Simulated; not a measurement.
# SnMnCo2F6Li2Zr, r2SCAN: a self-consistent calculation at fixed positions

Program: an electronic-structure code (development build), plane waves with its own PAW datasets. The cell is a stack of two films. It was generated, and needn't be a real material.

## Input

Lengths are in Å, energies in eV and positions fractional. Keys for the starting density, mixing and convergence are left out.

```yaml
crystal:
  lattice:
    - [4.595303, 0.165551, -0.027132]
    - [-2.15428, 4.091153, 0.047528]
    - [-0.054875, 0.079313, 9.285411]
  atoms:
    - { symbol: Sn, position: [0.16823, 0.048756, 0.184747] }
    - { symbol: Mn, position: [0.473118, 0.725374, 0.048657] }
    - { symbol: Co, position: [0.840146, 0.404696, 0.124952] }
    - { symbol: Co, position: [0.488419, 0.71135, 0.265569] }
    - { symbol: F, position: [0.440188, 0.631154, 0.873761] }
    - { symbol: F, position: [0.095836, 0.980555, 0.882063] }
    - { symbol: F, position: [0.752481, 0.285456, 0.884002] }
    - { symbol: F, position: [0.118165, 0.304272, 0.601942] }
    - { symbol: F, position: [0.814658, 0.66851, 0.587402] }
    - { symbol: F, position: [0.46088, 0.009373, 0.598207] }
    - { symbol: Li, position: [0.461386, 0.325171, 0.437219] }
    - { symbol: Li, position: [0.792345, 0.96763, 0.442349] }
    - { symbol: Zr, position: [0.119935, 0.638614, 0.755881] }
kpoints:
  mp_grid: { grid: [4, 4, 2], shift: [0.5, 0.0, 0.0] }
magnetization:
  spin_polarized: false
scf:
  occupations: { method: fermi_dirac }
  lower_state_search: "off"
hamiltonian:
  pseudopotentials: { kind: paw }
  xc: r2scan
basis:
  ecutwfc: 500
```

## Result

- Free energy: -29672.4460 eV per cell, -2282.4958 eV per atom (its zero depends on the PAW datasets)
- Energy extrapolated to zero smearing: -29672.2254 eV per cell
- Valence electrons: 123
- k-points at the start of the run: 16
- Spin: not polarised

Electrons near each atom are the smooth valence density's integral over a sphere (radii in Å: Sn 1.40, Mn 1.40, Co 1.39, F 0.96, Li 1.40, Zr 1.40). The spheres may overlap, only waves up to 11 Å⁻¹ are summed, and the values aren't ionic charges.

| Atom | Electrons |
|---|---|
| Sn 1 | 12.26 |
| Mn 2 | 15.47 |
| Co 3 | 16.26 |
| Co 4 | 16.83 |
| F 5 | 6.97 |
| F 6 | 6.74 |
| F 7 | 6.71 |
| F 8 | 6.73 |
| F 9 | 6.75 |
| F 10 | 6.71 |
| Li 11 | 2.87 |
| Li 12 | 3.09 |
| Zr 13 | 10.27 |

Long-wave Fourier components of the smooth valence density, as its integral over the cell times exp(-iG·r), in electrons:

| h k l | d, Å | Re | Im |
|---|---|---|---|
| 0 0 1 | 9.284 | 22.1 | -9.78 |
| 0 0 2 | 4.642 | -8.72 | -22.5 |
| 0 1 0 | 4.166 | -9.52 | 17.5 |
| 1 0 0 | 4.143 | -8.91 | -3.11 |
| 1 -1 0 | 3.904 | -7.43 | 12.0 |
| 0 1 1 | 3.825 | -3.31 | 3.74 |
| 1 0 -1 | 3.788 | -6.51 | -11.8 |
| 1 0 1 | 3.780 | 2.75 | 15.2 |
| 0 1 -1 | 3.776 | -11.3 | 4.34 |
| 1 -1 -1 | 3.623 | -16.7 | 10.8 |
| 1 -1 1 | 3.574 | -0.76 | -2.54 |
| 0 1 2 | 3.127 | -3.84 | -2.41 |
| 1 0 -2 | 3.095 | -6.31 | 18.6 |
| 0 0 3 | 3.095 | -15.9 | 17.6 |

This state isn't known to be the ground state.
